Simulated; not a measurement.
# Hg4Y4Ca4, r2SCAN: a self-consistent calculation at fixed positions

Program: an electronic-structure code (development build), plane waves with its own PAW datasets. The cell is a known structure type with other elements put in, at an estimated volume. It was generated, and needn't be a real material.

## Input

Lengths are in Å, energies in eV and positions fractional. Keys for the starting density, mixing and convergence are left out.

```yaml
crystal:
  lattice:
    - [8.128923, 0.0, 0.0]
    - [0.0, 4.95722, 0.0]
    - [0.0, 0.0, 9.304938]
  atoms:
    - { symbol: Hg, position: [0.2622, 0.25, 0.3887] }
    - { symbol: Hg, position: [0.2378, 0.75, 0.8887] }
    - { symbol: Hg, position: [0.7622, 0.25, 0.1113] }
    - { symbol: Hg, position: [0.7378, 0.75, 0.6113] }
    - { symbol: "Y", position: [0.0218, 0.25, 0.6801] }
    - { symbol: "Y", position: [0.4782, 0.75, 0.1801] }
    - { symbol: "Y", position: [0.5218, 0.25, 0.8199] }
    - { symbol: "Y", position: [0.9782, 0.75, 0.3199] }
    - { symbol: Ca, position: [0.1492, 0.25, 0.0693] }
    - { symbol: Ca, position: [0.3508, 0.75, 0.5693] }
    - { symbol: Ca, position: [0.6492, 0.25, 0.4307] }
    - { symbol: Ca, position: [0.8508, 0.75, 0.9307] }
kpoints:
  mp_grid: { grid: [3, 4, 2], shift: [0.0, 0.0, 0.0] }
magnetization:
  spin_polarized: false
scf:
  occupations: { method: fermi_dirac, width: 0.0387 }
  lower_state_search: "off"
hamiltonian:
  pseudopotentials: { kind: paw }
  xc: r2scan
basis:
  ecutwfc: 500
```

## Result

- Free energy: -78040.8355 eV per cell, -6503.4030 eV per atom (its zero depends on the PAW datasets)
- Energy extrapolated to zero smearing: -78040.7931 eV per cell
- Valence electrons: 164
- k-points at the start of the run: 12
- Spin: not polarised

Electrons near each atom are the smooth valence density's integral over a sphere (radii in Å: Hg 1.40, Y 1.40, Ca 1.40). The spheres may overlap, only waves up to 11 Å⁻¹ are summed, and the values aren't ionic charges.

| Atom | Electrons |
|---|---|
| Hg 1 | 18.66 |
| Hg 2 | 18.66 |
| Hg 3 | 18.66 |
| Hg 4 | 18.66 |
| Y 5 | 8.63 |
| Y 6 | 8.63 |
| Y 7 | 8.63 |
| Y 8 | 8.63 |
| Ca 9 | 8.43 |
| Ca 10 | 8.43 |
| Ca 11 | 8.43 |
| Ca 12 | 8.43 |

Long-wave Fourier components of the smooth valence density, as its integral over the cell times exp(-iG·r), in electrons:

| h k l | d, Å | Re | Im |
|---|---|---|---|
| 1 0 1 | 6.122 | 7.25 | 0.00 |
| 1 0 -1 | 6.122 | 7.25 | 0.00 |
| 0 0 2 | 4.652 | 11.0 | 0.00 |
| 0 1 1 | 4.375 | -26.7 | 0.00 |
| 0 1 -1 | 4.375 | 26.7 | 0.00 |
| 2 0 0 | 4.064 | -42.7 | 0.00 |
| 1 0 2 | 4.038 | 40.4 | 0.00 |
| 1 0 -2 | 4.038 | -40.4 | 0.00 |
| 1 1 1 | 3.853 | 27.6 | 0.00 |
| 1 1 -1 | 3.853 | 27.6 | 0.00 |
| 1 -1 1 | 3.853 | -27.6 | 0.00 |
| 1 -1 -1 | 3.853 | -27.6 | 0.00 |
| 2 0 1 | 3.725 | 1.54 | 0.00 |
| 2 0 -1 | 3.725 | -1.54 | 0.00 |

This state isn't known to be the ground state.
